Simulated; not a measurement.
# Se6Zr2, HSE06: a self-consistent calculation at fixed positions

Program: an electronic-structure code (development build), plane waves with its own PAW datasets. The cell matches entry 1538073 of the Crystallography Open Database, at 1.000 times its volume per atom.

## Input

Lengths are in Å, energies in eV and positions fractional. Keys for the starting density, mixing and convergence are left out.

```yaml
crystal:
  lattice:
    - [5.410254, 0.0, 0.0]
    - [0.0, 3.748353, 0.0]
    - [-1.229273, 0.0, 9.362512]
  atoms:
    - { symbol: Se, position: [0.762, 0.25, 0.554] }
    - { symbol: Se, position: [0.238, 0.75, 0.446] }
    - { symbol: Zr, position: [0.285, 0.25, 0.656] }
    - { symbol: Zr, position: [0.715, 0.75, 0.344] }
    - { symbol: Se, position: [0.456, 0.25, 0.174] }
    - { symbol: Se, position: [0.544, 0.75, 0.826] }
    - { symbol: Se, position: [0.888, 0.25, 0.169] }
    - { symbol: Se, position: [0.112, 0.75, 0.831] }
kpoints:
  mp_grid: { grid: [3, 4, 1], shift: [0, 0, 0] }
magnetization:
  spin_polarized: false
scf:
  occupations: { method: fermi_dirac, width: 0.0294 }
hamiltonian:
  pseudopotentials: { kind: paw }
  xc: hse06
basis:
  ecutwfc: 420
```

## Result

The hybrid ran on the mesh above. Its free energy and density were then corrected to a 4×5×2 mesh, by adding the change that a PBE run showed between the two meshes.

- Free energy: -41204.7973 eV per cell, -5150.5997 eV per atom (its zero depends on the PAW datasets)
- Valence electrons: 120
- k-points at the start of the run: 6
- Spin: not polarised

Electrons near each atom are the smooth valence density's integral over a sphere (radii in Å: Se 1.40, Zr 1.40). The spheres may overlap, only waves up to 11 Å⁻¹ are summed, and the values aren't ionic charges.

| Atom | Electrons |
|---|---|
| Se 1 | 15.16 |
| Se 2 | 15.16 |
| Zr 3 | 9.95 |
| Zr 4 | 9.95 |
| Se 5 | 15.10 |
| Se 6 | 15.10 |
| Se 7 | 15.08 |
| Se 8 | 15.08 |

Long-wave Fourier components of the smooth valence density, as its integral over the cell times exp(-iG·r), in electrons:

| h k l | d, Å | Re | Im |
|---|---|---|---|
| 0 0 1 | 9.363 | -12.1 | 0.00 |
| 1 0 0 | 5.364 | -7.47 | 0.00 |
| 1 0 -1 | 4.940 | -15.7 | 0.00 |
| 0 0 2 | 4.681 | -15.0 | 0.00 |
| 1 0 1 | 4.413 | 11.4 | 0.00 |
| 1 0 -2 | 3.779 | -3.86 | 0.00 |
| 0 1 1 | 3.480 | -22.4 | 0.00 |
| 0 1 -1 | 3.480 | 22.4 | 0.00 |
| 1 0 2 | 3.320 | 16.5 | 0.00 |
| 0 0 3 | 3.121 | -43.8 | 0.00 |
| 1 1 0 | 3.072 | 18.8 | 0.00 |
| 1 -1 0 | 3.072 | -18.8 | 0.00 |
| 1 1 -1 | 2.986 | -12.7 | 0.00 |
| 1 -1 -1 | 2.986 | 12.7 | 0.00 |

This state isn't known to be the ground state.
